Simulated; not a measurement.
# Na2Au2O4, a composed functional: a self-consistent calculation at fixed positions

Program: an electronic-structure code (development build), plane waves with its own PAW datasets. The cell is strained, with displaced atoms. It was generated, and needn't be a real material.

## Input

Lengths are in Å, energies in eV and positions fractional. Keys for the starting density, mixing and convergence are left out.

```yaml
crystal:
  lattice:
    - [3.825714, -0.112975, 0.005582]
    - [2.077769, -5.528528, 0.137192]
    - [-0.008146, 0.134366, -5.582359]
  atoms:
    - { symbol: Na, position: [0.319883, 0.354482, 0.733972] }
    - { symbol: Na, position: [0.691381, 0.610674, 0.231287] }
    - { symbol: Au, position: [0.990808, 0.034527, 0.739422] }
    - { symbol: Au, position: [0.998623, 0.97888, 0.244239] }
    - { symbol: O, position: [0.133283, 0.758287, 0.000669] }
    - { symbol: O, position: [0.87471, 0.231034, 0.503454] }
    - { symbol: O, position: [0.889077, 0.233043, 0.994534] }
    - { symbol: O, position: [0.12549, 0.770127, 0.498847] }
kpoints:
  mp_grid: { grid: [5, 4, 3], shift: [0.5, 0.5, 0.5] }
magnetization:
  spin_polarized: false
scf:
  occupations: { method: fermi_dirac }
  lower_state_search: "off"
hamiltonian:
  pseudopotentials: { kind: paw }
  xc: { exchange: { rpw86: 0.69, pbe: 0.31 }, correlation: lyp }
basis:
  ecutwfc: 420
```

## Result

- Free energy: -31647.0798 eV per cell, -3955.8850 eV per atom (its zero depends on the PAW datasets)
- Energy extrapolated to zero smearing: -31647.0798 eV per cell
- Valence electrons: 80
- k-points at the start of the run: 30
- Spin: not polarised

Electrons near each atom are the smooth valence density's integral over a sphere (radii in Å: Na 1.40, Au 1.40, O 0.95). The spheres may overlap, only waves up to 11 Å⁻¹ are summed, and the values aren't ionic charges.

| Atom | Electrons |
|---|---|
| Na 1 | 8.47 |
| Na 2 | 8.38 |
| Au 3 | 19.26 |
| Au 4 | 18.94 |
| O 5 | 5.81 |
| O 6 | 5.93 |
| O 7 | 5.89 |
| O 8 | 5.80 |

Long-wave Fourier components of the smooth valence density, as its integral over the cell times exp(-iG·r), in electrons:

| h k l | d, Å | Re | Im |
|---|---|---|---|
| 0 0 1 | 5.577 | -0.33 | 0.23 |
| 0 1 0 | 5.460 | 22.7 | -2.46 |
| 0 1 -1 | 4.000 | -16.8 | 0.50 |
| 0 1 1 | 3.810 | 14.3 | 2.33 |
| 1 1 0 | 3.675 | 36.0 | -1.01 |
| 1 0 0 | 3.541 | 34.3 | 0.58 |
| 1 1 -1 | 3.093 | 7.90 | -0.60 |
| 1 1 1 | 3.045 | -9.23 | -2.24 |
| 1 0 1 | 3.010 | 11.2 | 0.51 |
| 1 0 -1 | 2.969 | -11.6 | 1.16 |
| 0 0 2 | 2.789 | -17.0 | -4.91 |
| 0 2 0 | 2.730 | 2.86 | -2.21 |
| 1 2 0 | 2.717 | 22.2 | 1.27 |
| 1 -1 0 | 2.560 | 20.7 | 0.28 |

This state isn't known to be the ground state.
